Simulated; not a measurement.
# S8Sc4Cu2, a composed functional: a self-consistent calculation at fixed positions

Program: an electronic-structure code (development build), plane waves with its own PAW datasets. The cell is a known structure type with other elements put in, at an estimated volume. It was generated, and needn't be a real material.

## Input

Lengths are in Å, energies in eV and positions fractional. Keys for the starting density, mixing and convergence are left out.

```yaml
crystal:
  lattice:
    - [0.0, 5.382876, 5.382876]
    - [5.382876, 0.0, 5.382876]
    - [5.382876, 5.382876, 0.0]
  atoms:
    - { symbol: S, position: [0.25737, 0.25737, 0.25737] }
    - { symbol: S, position: [0.27211, 0.74263, 0.74263] }
    - { symbol: S, position: [0.25737, 0.25737, 0.72789] }
    - { symbol: S, position: [0.74263, 0.27211, 0.74263] }
    - { symbol: S, position: [0.72789, 0.25737, 0.25737] }
    - { symbol: S, position: [0.74263, 0.74263, 0.74263] }
    - { symbol: S, position: [0.25737, 0.72789, 0.25737] }
    - { symbol: S, position: [0.74263, 0.74263, 0.27211] }
    - { symbol: Sc, position: [0.5, 0.5, 0.5] }
    - { symbol: Sc, position: [0.0, 0.5, 0.5] }
    - { symbol: Sc, position: [0.5, 0.5, 0.0] }
    - { symbol: Sc, position: [0.5, 0.0, 0.5] }
    - { symbol: Cu, position: [0.125, 0.125, 0.125] }
    - { symbol: Cu, position: [0.875, 0.875, 0.875] }
kpoints:
  mp_grid: { grid: [3, 3, 3], shift: [0.0, 0.0, 0.0] }
magnetization:
  spin_polarized: false
scf:
  occupations: { method: fermi_dirac, width: 0.1174 }
  lower_state_search: "off"
hamiltonian:
  pseudopotentials: { kind: paw }
  xc: { exchange: r2scan, correlation: pbesol }
total_charge: 1
basis:
  ecutwfc: 500
```

## Result

- Free energy: -29144.5603 eV per cell, -2081.7543 eV per atom (its zero depends on the PAW datasets)
- Energy extrapolated to zero smearing: -29144.3534 eV per cell
- Valence electrons: 129
- k-points at the start of the run: 4
- Spin: not polarised

Electrons near each atom are the smooth valence density's integral over a sphere (radii in Å: S 1.32, Sc 1.40, Cu 1.40). The spheres may overlap, only waves up to 11 Å⁻¹ are summed, and the values aren't ionic charges.

| Atom | Electrons |
|---|---|
| S 1 | 5.34 |
| S 2 | 5.34 |
| S 3 | 5.34 |
| S 4 | 5.34 |
| S 5 | 5.34 |
| S 6 | 5.34 |
| S 7 | 5.34 |
| S 8 | 5.34 |
| Sc 9 | 9.39 |
| Sc 10 | 9.39 |
| Sc 11 | 9.39 |
| Sc 12 | 9.39 |
| Cu 13 | 18.11 |
| Cu 14 | 18.11 |

Long-wave Fourier components of the smooth valence density, as its integral over the cell times exp(-iG·r), in electrons:

| h k l | d, Å | Re | Im |
|---|---|---|---|
| 0 0 1 | 6.216 | 3.66 | 0.00 |
| 0 1 0 | 6.216 | 3.66 | 0.00 |
| 1 0 0 | 6.216 | 3.66 | 0.00 |
| 1 1 1 | 6.216 | -3.66 | 0.00 |
| 0 1 -1 | 3.806 | 31.8 | 0.00 |
| 1 0 -1 | 3.806 | 31.8 | 0.00 |
| 1 1 2 | 3.806 | -31.8 | 0.00 |
| 1 2 1 | 3.806 | -31.8 | 0.00 |
| 1 -1 0 | 3.806 | 31.8 | 0.00 |
| 2 1 1 | 3.806 | -31.8 | 0.00 |
| 0 1 2 | 3.246 | -33.8 | 0.00 |
| 0 2 1 | 3.246 | -33.8 | 0.00 |
| 1 0 2 | 3.246 | -33.8 | 0.00 |
| 1 1 -1 | 3.246 | 33.8 | 0.00 |

This state isn't known to be the ground state.
